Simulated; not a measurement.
# Se5S2Na5, r2SCAN: a self-consistent calculation at fixed positions

Program: an electronic-structure code (development build), plane waves with its own PAW datasets. The cell is a known structure type with other elements put in, at an estimated volume. It was generated, and needn't be a real material.

## Input

Lengths are in Å, energies in eV and positions fractional. Keys for the starting density, mixing and convergence are left out.

```yaml
crystal:
  lattice:
    - [0.0, 0.0, 6.645476]
    - [4.886379, -4.886379, 3.322738]
    - [4.886379, 4.886379, -3.322738]
  atoms:
    - { symbol: Se, position: [0.0, 0.3101, 0.3101] }
    - { symbol: Se, position: [0.3101, 0.6899, 0.3101] }
    - { symbol: Se, position: [0.0, 0.6899, 0.6899] }
    - { symbol: Se, position: [0.6899, 0.3101, 0.6899] }
    - { symbol: S, position: [0.733, 0.5, 0.5] }
    - { symbol: S, position: [0.233, 0.5, 0.5] }
    - { symbol: Se, position: [0.506, 0.0, 0.0] }
    - { symbol: Na, position: [0.971, 0.0, 0.0] }
    - { symbol: Na, position: [0.5203, 0.0, 0.4166] }
    - { symbol: Na, position: [0.5203, 0.5834, 0.0] }
    - { symbol: Na, position: [0.1037, 0.0, 0.5834] }
    - { symbol: Na, position: [0.1037, 0.4166, 0.0] }
kpoints:
  mp_grid: { grid: [4, 3, 3], shift: [0.5, 0.5, 0.5] }
magnetization:
  spin_polarized: false
scf:
  occupations: { method: fermi_dirac }
  lower_state_search: "off"
hamiltonian:
  pseudopotentials: { kind: paw }
  xc: r2scan
basis:
  ecutwfc: 500
```

## Result

- Free energy: -36650.1322 eV per cell, -3054.1777 eV per atom (its zero depends on the PAW datasets)
- Energy extrapolated to zero smearing: -36650.0337 eV per cell
- Valence electrons: 137
- k-points at the start of the run: 12
- Spin: not polarised

Electrons near each atom are the smooth valence density's integral over a sphere (radii in Å: Se 1.40, S 1.32, Na 1.40). The spheres may overlap, only waves up to 11 Å⁻¹ are summed, and the values aren't ionic charges.

| Atom | Electrons |
|---|---|
| Se 1 | 15.00 |
| Se 2 | 15.00 |
| Se 3 | 15.00 |
| Se 4 | 15.00 |
| S 5 | 5.19 |
| S 6 | 5.19 |
| Se 7 | 14.87 |
| Na 8 | 8.22 |
| Na 9 | 8.20 |
| Na 10 | 8.20 |
| Na 11 | 8.20 |
| Na 12 | 8.20 |

Long-wave Fourier components of the smooth valence density, as its integral over the cell times exp(-iG·r), in electrons:

| h k l | d, Å | Re | Im |
|---|---|---|---|
| 0 0 1 | 6.910 | -6.42 | 0.00 |
| 0 1 0 | 6.910 | -6.42 | 0.00 |
| 1 0 0 | 5.495 | 8.11 | -5.65 |
| 1 0 -1 | 5.495 | 8.11 | -5.65 |
| 1 1 0 | 5.495 | 8.11 | -5.65 |
| 1 1 -1 | 5.495 | 8.11 | -5.65 |
| 0 1 1 | 4.886 | 10.9 | 0.00 |
| 0 1 -1 | 4.886 | 10.9 | 0.00 |
| 1 0 1 | 3.652 | -29.6 | 7.67 |
| 1 0 -2 | 3.652 | -29.6 | 7.67 |
| 1 1 1 | 3.652 | -29.6 | 7.67 |
| 1 1 -2 | 3.652 | -29.6 | 7.67 |
| 1 2 0 | 3.652 | -29.6 | 7.67 |
| 1 2 -1 | 3.652 | -29.6 | 7.67 |

This state isn't known to be the ground state.
